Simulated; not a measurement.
# Ir3K, PBE: a self-consistent calculation at fixed positions

Program: an electronic-structure code (development build), plane waves with its own PAW datasets. The cell is a known structure type with other elements put in, then strained and with its atoms displaced. It was generated, and needn't be a real material.

## Input

Lengths are in Å, energies in eV and positions fractional. Keys for the starting density, mixing and convergence are left out.

```yaml
crystal:
  lattice:
    - [4.370494, 0.020408, -0.037511]
    - [0.020408, 4.190184, 0.167142]
    - [-0.037511, 0.167142, 4.304796]
  atoms:
    - { symbol: Ir, position: [0.971241, 0.531552, 0.549971] }
    - { symbol: Ir, position: [0.505145, 0.024858, 0.530327] }
    - { symbol: Ir, position: [0.528606, 0.513955, 0.979843] }
    - { symbol: K, position: [0.005694, 0.980605, 0.983117] }
kpoints:
  mp_grid: { grid: [4, 4, 4], shift: [0.5, 0.0, 0.0] }
magnetization:
  spin_polarized: false
scf:
  occupations: { method: fermi_dirac }
  lower_state_search: "off"
hamiltonian:
  pseudopotentials: { kind: paw }
  xc: pbe
basis:
  ecutwfc: 420
```

## Result

- Free energy: -37337.9529 eV per cell, -9334.4882 eV per atom (its zero depends on the PAW datasets)
- Energy extrapolated to zero smearing: -37337.8364 eV per cell
- Valence electrons: 60
- k-points at the start of the run: 32
- Spin: not polarised

Electrons near each atom are the smooth valence density's integral over a sphere (radii in Å: Ir 1.40, K 1.40). The spheres may overlap, only waves up to 11 Å⁻¹ are summed, and the values aren't ionic charges.

| Atom | Electrons |
|---|---|
| Ir 1 | 15.63 |
| Ir 2 | 15.59 |
| Ir 3 | 15.62 |
| K 4 | 8.23 |

Long-wave Fourier components of the smooth valence density, as its integral over the cell times exp(-iG·r), in electrons:

| h k l | d, Å | Re | Im |
|---|---|---|---|
| 1 0 0 | 4.370 | -6.32 | 4.87 |
| 0 0 1 | 4.294 | -5.58 | 8.77 |
| 0 1 0 | 4.180 | -6.07 | 2.41 |
| 0 1 1 | 3.121 | -5.87 | -0.82 |
| 1 0 -1 | 3.091 | -3.47 | -0.88 |
| 1 1 0 | 3.037 | -5.10 | -0.20 |
| 1 0 1 | 3.036 | -5.07 | -0.07 |
| 1 -1 0 | 3.005 | -4.16 | -6.62 |
| 0 1 -1 | 2.884 | -4.46 | 2.91 |
| 1 -1 -1 | 2.546 | 26.2 | 4.93 |
| 1 1 1 | 2.534 | 27.5 | -6.05 |
| 1 1 -1 | 2.429 | 26.2 | -0.77 |
| 1 -1 1 | 2.386 | 26.4 | 0.01 |
| 2 0 0 | 2.185 | 22.4 | -0.57 |

This state isn't known to be the ground state.
